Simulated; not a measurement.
# Be4Cu4, r2SCAN: a self-consistent calculation at fixed positions

Program: an electronic-structure code (development build), plane waves with its own PAW datasets. The cell is strained, with displaced atoms. It was generated, and needn't be a real material.

## Input

Lengths are in Å, energies in eV and positions fractional. Keys for the starting density, mixing and convergence are left out.

```yaml
crystal:
  lattice:
    - [5.454266, 2.702608, -0.001208]
    - [-0.021089, 5.447394, 0.016883]
    - [-0.004825, 0.008442, 2.730145]
  atoms:
    - { symbol: Be, position: [0.959694, 0.98548, 0.106326] }
    - { symbol: Be, position: [0.029028, 0.52132, 0.044142] }
    - { symbol: Be, position: [0.48324, 0.230243, 0.994804] }
    - { symbol: Be, position: [0.436349, 0.798543, 0.030862] }
    - { symbol: Cu, position: [0.275563, 0.104865, 0.457795] }
    - { symbol: Cu, position: [0.249828, 0.673429, 0.468218] }
    - { symbol: Cu, position: [0.718893, 0.423219, 0.46856] }
    - { symbol: Cu, position: [0.739948, 0.91476, 0.466093] }
kpoints:
  mp_grid: { grid: [4, 4, 7], shift: [0.0, 0.5, 0.0] }
magnetization:
  spin_polarized: false
scf:
  occupations: { method: fermi_dirac }
  lower_state_search: "off"
hamiltonian:
  pseudopotentials: { kind: paw }
  xc: r2scan
basis:
  ecutwfc: 500
```

## Result

- Free energy: -26896.6775 eV per cell, -3362.0847 eV per atom (its zero depends on the PAW datasets)
- Energy extrapolated to zero smearing: -26896.6519 eV per cell
- Valence electrons: 84
- k-points at the start of the run: 56
- Spin: not polarised

Electrons near each atom are the smooth valence density's integral over a sphere (radii in Å: Be 1.31, Cu 1.40). The spheres may overlap, only waves up to 11 Å⁻¹ are summed, and the values aren't ionic charges.

| Atom | Electrons |
|---|---|
| Be 1 | 2.67 |
| Be 2 | 1.95 |
| Be 3 | 2.28 |
| Be 4 | 2.83 |
| Cu 5 | 19.18 |
| Cu 6 | 19.19 |
| Cu 7 | 18.69 |
| Cu 8 | 19.13 |

Long-wave Fourier components of the smooth valence density, as the integral over the cell of the density times exp(-iG·r), in electrons:

| h k l | d, Å | Re | Im |
|---|---|---|---|
| 1 0 0 | 5.465 | -7.21 | -0.74 |
| 0 1 0 | 4.890 | 5.73 | 5.71 |
| 1 1 0 | 4.860 | 3.57 | -2.14 |
| 1 -1 0 | 3.039 | -3.96 | -7.19 |
| 2 1 0 | 3.018 | -3.63 | 2.09 |
| 2 0 0 | 2.732 | -52.3 | -2.11 |
| 0 0 1 | 2.730 | -52.7 | -12.7 |
| 1 2 0 | 2.724 | -49.0 | 18.3 |
| 1 0 -1 | 2.446 | 5.90 | -1.25 |
| 0 2 0 | 2.445 | 9.54 | -1.05 |
| 1 0 1 | 2.439 | 4.49 | 0.78 |
| 2 2 0 | 2.430 | 0.59 | -1.35 |
| 0 1 1 | 2.391 | -2.98 | -5.83 |
| 1 1 1 | 2.384 | -3.82 | 2.24 |

This state isn't known to be the ground state.
